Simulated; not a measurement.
# Ti2S4, a composed functional: a self-consistent calculation at fixed positions

Program: an electronic-structure code (development build), plane waves with its own PAW datasets. The cell is strained, with displaced atoms. It was generated, and needn't be a real material.

## Input

Lengths are in Å, energies in eV and positions fractional. Keys for the starting density, mixing and convergence are left out.

```yaml
crystal:
  lattice:
    - [5.04322, 2.960252, -0.066097]
    - [-1.653577, 2.912627, 0.112062]
    - [-0.149235, 0.130619, 5.637663]
  atoms:
    - { symbol: Ti, position: [0.015957, 0.975871, 0.982796], spin: 1.0 }
    - { symbol: Ti, position: [0.526507, 0.499369, 0.978749], spin: 1.0 }
    - { symbol: S, position: [0.1466, 0.543289, 0.224333] }
    - { symbol: S, position: [0.653248, 0.019711, 0.252816] }
    - { symbol: S, position: [0.316093, 0.031645, 0.74956] }
    - { symbol: S, position: [0.815469, 0.473501, 0.761926] }
kpoints:
  mp_grid: { grid: [3, 5, 3], shift: [0.5, 0.0, 0.0] }
magnetization:
  spin_polarized: true
scf:
  occupations: { method: fermi_dirac }
hamiltonian:
  pseudopotentials: { kind: paw }
  xc:
    exchange: { pbe: { weight: 1.0, kappa: 0.58, mu: 0.1265 } }
    correlation: pbe
basis:
  ecutwfc: 420
```

## Result

- Free energy: -8474.6057 eV per cell, -1412.4343 eV per atom (its zero depends on the PAW datasets)
- Energy extrapolated to zero smearing: -8474.5972 eV per cell
- Valence electrons: 48
- k-points at the start of the run: 23
- Spin: collinear, with every site's spin moment under 0.01 μB

Electrons near each atom are the smooth valence density's integral over a sphere (radii in Å: Ti 1.40, S 1.32). The spheres may overlap, only waves up to 11 Å⁻¹ are summed, and the values aren't ionic charges.

| Atom | Electrons |
|---|---|
| Ti 1 | 11.62 |
| Ti 2 | 11.41 |
| S 3 | 5.49 |
| S 4 | 5.33 |
| S 5 | 5.45 |
| S 6 | 5.57 |

Long-wave Fourier components of the smooth valence density, as its integral over the cell times exp(-iG·r), in electrons:

| h k l | d, Å | Re | Im |
|---|---|---|---|
| 1 0 0 | 5.846 | 0.23 | 0.80 |
| 0 0 1 | 5.627 | 21.0 | 2.45 |
| 1 0 -1 | 4.102 | 0.60 | 0.65 |
| 1 0 1 | 4.008 | 0.70 | -0.03 |
| 0 1 0 | 3.343 | -0.01 | 0.50 |
| 0 1 1 | 2.963 | 0.52 | 0.82 |
| 2 0 0 | 2.923 | 8.73 | -4.90 |
| 1 1 0 | 2.922 | 10.0 | -0.74 |
| 1 -1 0 | 2.883 | 8.23 | -4.21 |
| 0 0 2 | 2.813 | 4.32 | 3.00 |
| 0 1 -1 | 2.793 | -1.70 | 1.38 |
| 1 1 1 | 2.644 | 20.2 | 0.99 |
| 1 -1 -1 | 2.641 | 5.46 | -5.76 |
| 2 0 -1 | 2.619 | 18.3 | -3.53 |

This state isn't known to be the ground state.
